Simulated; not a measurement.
# In6Tm2, PBE: a self-consistent calculation at fixed positions

Program: an electronic-structure code (development build), plane waves with its own PAW datasets. The cell matches entry 1539395 of the Crystallography Open Database, at 1.023 times its volume per atom.

## Input

Lengths are in Å, energies in eV and positions fractional. Keys for the starting density, mixing and convergence are left out.

```yaml
crystal:
  lattice:
    - [4.58403833, 0.0, 0.0]
    - [0.0, 9.16807667, 0.0]
    - [0.0, 0.0, 4.58403833]
  atoms:
    - { symbol: In, position: [0.0, 0.25, 0.5] }
    - { symbol: In, position: [0.0, 0.75, 0.5] }
    - { symbol: In, position: [0.5, 0.0, 0.5] }
    - { symbol: In, position: [0.5, 0.5, 0.5] }
    - { symbol: In, position: [0.5, 0.25, 0.0] }
    - { symbol: In, position: [0.5, 0.75, 0.0] }
    - { symbol: Tm, position: [0.0, 0.0, 0.0], spin: 2.0 }
    - { symbol: Tm, position: [0.0, 0.5, 0.0], spin: -2.0 }
kpoints:
  mp_grid: { grid: [4, 2, 4], shift: [0.5, 0.0, 0.5] }
magnetization:
  spin_polarized: true
scf:
  occupations: { method: fermi_dirac }
hamiltonian:
  pseudopotentials: { kind: paw }
  xc: pbe
basis:
  ecutwfc: 420
```

## Result

- Free energy: -59413.3027 eV per cell, -7426.6628 eV per atom (its zero depends on the PAW datasets)
- Energy extrapolated to zero smearing: -59413.0292 eV per cell
- Valence electrons: 124
- k-points at the start of the run: 16 (the crystal's symmetry wasn't imposed)
- Spin: collinear
- Total spin moment of the cell: about 0.0 μB

Electrons near each atom are the smooth valence density's integral over a sphere (radii in Å: In 1.40, Tm 1.40). The spheres may overlap, only waves up to 11 Å⁻¹ are summed, and the values aren't ionic charges. The spin moments are the program's own, from other spheres that don't overlap.

| Atom | Electrons | Spin moment, μB |
|---|---|---|
| In 1 | 11.50 | 0.00 |
| In 2 | 11.50 | 0.00 |
| In 3 | 11.51 | -0.01 |
| In 4 | 11.51 | 0.01 |
| In 5 | 11.50 | 0.00 |
| In 6 | 11.50 | 0.00 |
| Tm 7 | 20.85 | 1.30 |
| Tm 8 | 20.85 | -1.30 |

Long-wave Fourier components of the smooth valence density, as its integral over the cell times exp(-iG·r), in electrons:

| h k l | d, Å | Re | Im |
|---|---|---|---|
| 0 2 0 | 4.584 | 18.1 | 0.00 |
| 0 0 1 | 4.584 | 18.0 | 0.00 |
| 1 0 0 | 4.584 | 18.0 | 0.00 |
| 0 2 1 | 3.241 | 16.6 | 0.00 |
| 0 2 -1 | 3.241 | 16.6 | 0.00 |
| 1 2 0 | 3.241 | 16.6 | 0.00 |
| 1 -2 0 | 3.241 | 16.6 | 0.00 |
| 1 0 1 | 3.241 | 16.6 | 0.00 |
| 1 0 -1 | 3.241 | 16.6 | 0.00 |
| 1 2 1 | 2.647 | 69.1 | 0.00 |
| 1 2 -1 | 2.647 | 69.1 | 0.00 |
| 1 -2 1 | 2.647 | 69.1 | 0.00 |
| 1 -2 -1 | 2.647 | 69.1 | 0.00 |
| 0 4 0 | 2.292 | 60.2 | 0.00 |

This state isn't known to be the ground state. An open f shell has many self-consistent states, and a run often ends in a higher one.
